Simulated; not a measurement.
# Ir7Sn2Rb4, r2SCAN: a self-consistent calculation at fixed positions

Program: an electronic-structure code (development build), plane waves with its own PAW datasets. The cell is a known structure type with other elements put in, then strained and with its atoms displaced. It was generated, and needn't be a real material.

## Input

Lengths are in Å, energies in eV and positions fractional. Keys for the starting density, mixing and convergence are left out.

```yaml
crystal:
  lattice:
    - [6.708037, 0.09041, -0.064562]
    - [-3.275721, 5.844832, 0.120148]
    - [-3.419841, 2.062595, 9.441129]
  atoms:
    - { symbol: Ir, position: [0.788861, 0.233047, 0.764919] }
    - { symbol: Ir, position: [0.783953, 0.797883, 0.776801] }
    - { symbol: Ir, position: [0.180232, 0.205522, 0.770052] }
    - { symbol: Ir, position: [0.211253, 0.81171, 0.231983] }
    - { symbol: Ir, position: [0.803635, 0.768856, 0.240523] }
    - { symbol: Ir, position: [0.209816, 0.175556, 0.235014] }
    - { symbol: Ir, position: [0.00026, 0.020622, 0.003568] }
    - { symbol: Sn, position: [0.467013, 0.563576, 0.353585] }
    - { symbol: Sn, position: [0.55461, 0.450788, 0.642824] }
    - { symbol: Rb, position: [0.204023, 0.814318, 0.559678] }
    - { symbol: Rb, position: [0.816968, 0.184206, 0.440047] }
    - { symbol: Rb, position: [0.316537, 0.690162, 0.945227] }
    - { symbol: Rb, position: [0.6805, 0.327809, 0.055121] }
kpoints:
  mp_grid: { grid: [3, 3, 2], shift: [0.0, 0.0, 0.5] }
magnetization:
  spin_polarized: false
scf:
  occupations: { method: fermi_dirac, width: 0.1365 }
  lower_state_search: "off"
hamiltonian:
  pseudopotentials: { kind: paw }
  xc: r2scan
basis:
  ecutwfc: 500
```

## Result

- Free energy: -108821.3420 eV per cell, -8370.8725 eV per atom (its zero depends on the PAW datasets)
- Energy extrapolated to zero smearing: -108820.7972 eV per cell
- Valence electrons: 183
- k-points at the start of the run: 9
- Spin: not polarised

Electrons near each atom are the smooth valence density's integral over a sphere (radii in Å: Ir 1.40, Sn 1.40, Rb 1.40). The spheres may overlap, only waves up to 11 Å⁻¹ are summed, and the values aren't ionic charges.

| Atom | Electrons |
|---|---|
| Ir 1 | 15.88 |
| Ir 2 | 15.72 |
| Ir 3 | 15.75 |
| Ir 4 | 15.93 |
| Ir 5 | 15.87 |
| Ir 6 | 15.87 |
| Ir 7 | 15.81 |
| Sn 8 | 12.51 |
| Sn 9 | 12.56 |
| Rb 10 | 7.48 |
| Rb 11 | 7.48 |
| Rb 12 | 7.47 |
| Rb 13 | 7.47 |

Long-wave Fourier components of the smooth valence density, as its integral over the cell times exp(-iG·r), in electrons:

| h k l | d, Å | Re | Im |
|---|---|---|---|
| 0 0 1 | 9.375 | 10.7 | -0.76 |
| 1 0 0 | 5.768 | 15.9 | 1.95 |
| 0 1 0 | 5.726 | 15.8 | -0.10 |
| 1 -1 -1 | 5.678 | 19.8 | 3.48 |
| 0 1 1 | 5.490 | 46.4 | -5.86 |
| 1 0 -1 | 5.442 | 45.8 | -1.48 |
| 1 -1 0 | 5.271 | 45.1 | -4.61 |
| 0 0 2 | 4.688 | -52.2 | 2.46 |
| 1 -1 -2 | 4.528 | -3.73 | 3.87 |
| 1 0 1 | 4.513 | -3.88 | -0.17 |
| 0 1 -1 | 4.447 | -6.26 | 2.18 |
| 0 1 2 | 4.131 | -6.28 | -1.54 |
| 1 0 -2 | 4.074 | -1.92 | -1.86 |
| 1 -1 1 | 3.961 | -4.40 | -2.03 |

This state isn't known to be the ground state.
